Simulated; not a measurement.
# Si2Y, a composed functional: a self-consistent calculation at fixed positions

Program: an electronic-structure code (development build), plane waves with its own PAW datasets. The cell is a slab in vacuum. It was generated, and needn't be a real material.

## Input

Lengths are in Å, energies in eV and positions fractional. Keys for the starting density, mixing and convergence are left out.

```yaml
crystal:
  lattice:
    - [3.844206, 0.0, 0.0]
    - [-2.049762, 3.358069, 0.0]
    - [0.0, 0.0, 16.276992]
  atoms:
    - { symbol: Si, position: [0.310788, 0.600352, 0.198585] }
    - { symbol: Si, position: [0.661437, 0.33986, 0.210133] }
    - { symbol: "Y", position: [0.948061, 0.916226, 0.064385] }
kpoints:
  mp_grid: { grid: [6, 5, 1], shift: [0.0, 0.5, 0.0] }
magnetization:
  spin_polarized: false
scf:
  occupations: { method: fermi_dirac, width: 0.064 }
  lower_state_search: "off"
hamiltonian:
  pseudopotentials: { kind: paw }
  xc: { exchange: pbe, correlation: lyp }
basis:
  ecutwfc: 420
```

## Result

- Free energy: -5119.5019 eV per cell, -1706.5006 eV per atom (its zero depends on the PAW datasets)
- Energy extrapolated to zero smearing: -5119.4812 eV per cell
- Valence electrons: 19
- k-points at the start of the run: 16
- Spin: not polarised

Electrons near each atom are the smooth valence density's integral over a sphere (radii in Å: Si 1.40, Y 1.40). The spheres may overlap, only waves up to 11 Å⁻¹ are summed, and the values aren't ionic charges.

| Atom | Electrons |
|---|---|
| Si 1 | 3.77 |
| Si 2 | 3.72 |
| Y 3 | 8.80 |

Long-wave Fourier components of the smooth valence density, as its integral over the cell times exp(-iG·r), in electrons:

| h k l | d, Å | Re | Im |
|---|---|---|---|
| 0 0 1 | 16.277 | 11.9 | -11.5 |
| 0 0 2 | 8.139 | 0.98 | -10.7 |
| 0 0 3 | 5.426 | -1.28 | -4.38 |
| 0 0 4 | 4.069 | 1.11 | -3.38 |
| 1 -1 0 | 3.390 | 4.70 | -1.04 |
| 0 1 0 | 3.358 | 2.98 | 2.55 |
| 1 -1 1 | 3.319 | 4.48 | -2.24 |
| 1 -1 -1 | 3.319 | 5.24 | 0.41 |
| 0 1 1 | 3.289 | 4.70 | 2.47 |
| 0 1 -1 | 3.289 | 3.13 | 2.73 |
| 1 0 0 | 3.281 | 4.07 | 1.68 |
| 0 0 5 | 3.255 | 0.02 | -5.47 |
| 1 0 1 | 3.216 | 5.08 | 0.57 |
| 1 0 -1 | 3.216 | 3.82 | 2.45 |

This state isn't known to be the ground state.
